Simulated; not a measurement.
# Mn2C2O6, PBEsol: a self-consistent calculation at fixed positions

Program: an electronic-structure code (development build), plane waves with its own PAW datasets. The cell is a known structure type with other elements put in, at an estimated volume. It was generated, and needn't be a real material.

## Input

Lengths are in Å, energies in eV and positions fractional. Keys for the starting density, mixing and convergence are left out.

```yaml
crystal:
  lattice:
    - [4.79444209, 0.0, 0.0]
    - [-2.39722054, 4.15211165, 0.0]
    - [0.0, -2.7680704, 5.12958404]
  atoms:
    - { symbol: Mn, position: [0.0, 0.0, 0.0] }
    - { symbol: Mn, position: [0.5, 0.0, 0.5] }
    - { symbol: C, position: [0.25, 0.5, 0.75] }
    - { symbol: C, position: [0.75, 0.5, 0.25] }
    - { symbol: O, position: [0.5266, 0.5, 0.75] }
    - { symbol: O, position: [0.25, 0.7766, 0.75] }
    - { symbol: O, position: [0.9734, 0.2234, 0.75] }
    - { symbol: O, position: [0.4734, 0.5, 0.25] }
    - { symbol: O, position: [0.75, 0.2234, 0.25] }
    - { symbol: O, position: [0.0266, 0.7766, 0.25] }
kpoints:
  mp_grid: { grid: [5, 5, 4], shift: [0.0, 0.0, 0.0] }
magnetization:
  spin_polarized: false
scf:
  occupations: { method: tetrahedron }
  lower_state_search: "off"
hamiltonian:
  pseudopotentials: { kind: paw }
  xc: pbesol
basis:
  ecutwfc: 420
```

## Result

- Free energy: -11589.8393 eV per cell, -1158.9839 eV per atom (its zero depends on the PAW datasets)
- Valence electrons: 74
- k-points at the start of the run: 33
- Spin: not polarised

Electrons near each atom are the smooth valence density's integral over a sphere (radii in Å: Mn 1.40, C 1.06, O 0.95). The spheres may overlap, only waves up to 11 Å⁻¹ are summed, and the values aren't ionic charges.

| Atom | Electrons |
|---|---|
| Mn 1 | 14.27 |
| Mn 2 | 14.27 |
| C 3 | 5.50 |
| C 4 | 5.50 |
| O 5 | 5.85 |
| O 6 | 5.85 |
| O 7 | 5.85 |
| O 8 | 5.85 |
| O 9 | 5.85 |
| O 10 | 5.85 |

Long-wave Fourier components of the smooth valence density, as its integral over the cell times exp(-iG·r), in electrons:

| h k l | d, Å | Re | Im |
|---|---|---|---|
| 0 1 0 | 3.654 | 11.5 | 0.00 |
| 1 0 -1 | 3.654 | 11.5 | 0.00 |
| 1 -1 1 | 3.654 | 11.5 | 0.00 |
| 1 0 1 | 2.822 | 29.2 | 0.00 |
| 0 1 -2 | 2.822 | 29.2 | 0.00 |
| 1 -1 -1 | 2.822 | 29.2 | 0.00 |
| 0 0 2 | 2.565 | -8.09 | 0.00 |
| 1 1 -1 | 2.397 | 11.2 | 0.00 |
| 2 -1 0 | 2.397 | 11.2 | 0.00 |
| 1 -2 1 | 2.397 | 11.2 | 0.00 |
| 1 1 0 | 2.172 | 15.2 | 0.00 |
| 2 -1 -1 | 2.172 | 15.2 | 0.00 |
| 1 1 -2 | 2.172 | -15.2 | 0.00 |
| 1 -2 0 | 2.172 | -15.2 | 0.00 |

This state isn't known to be the ground state.
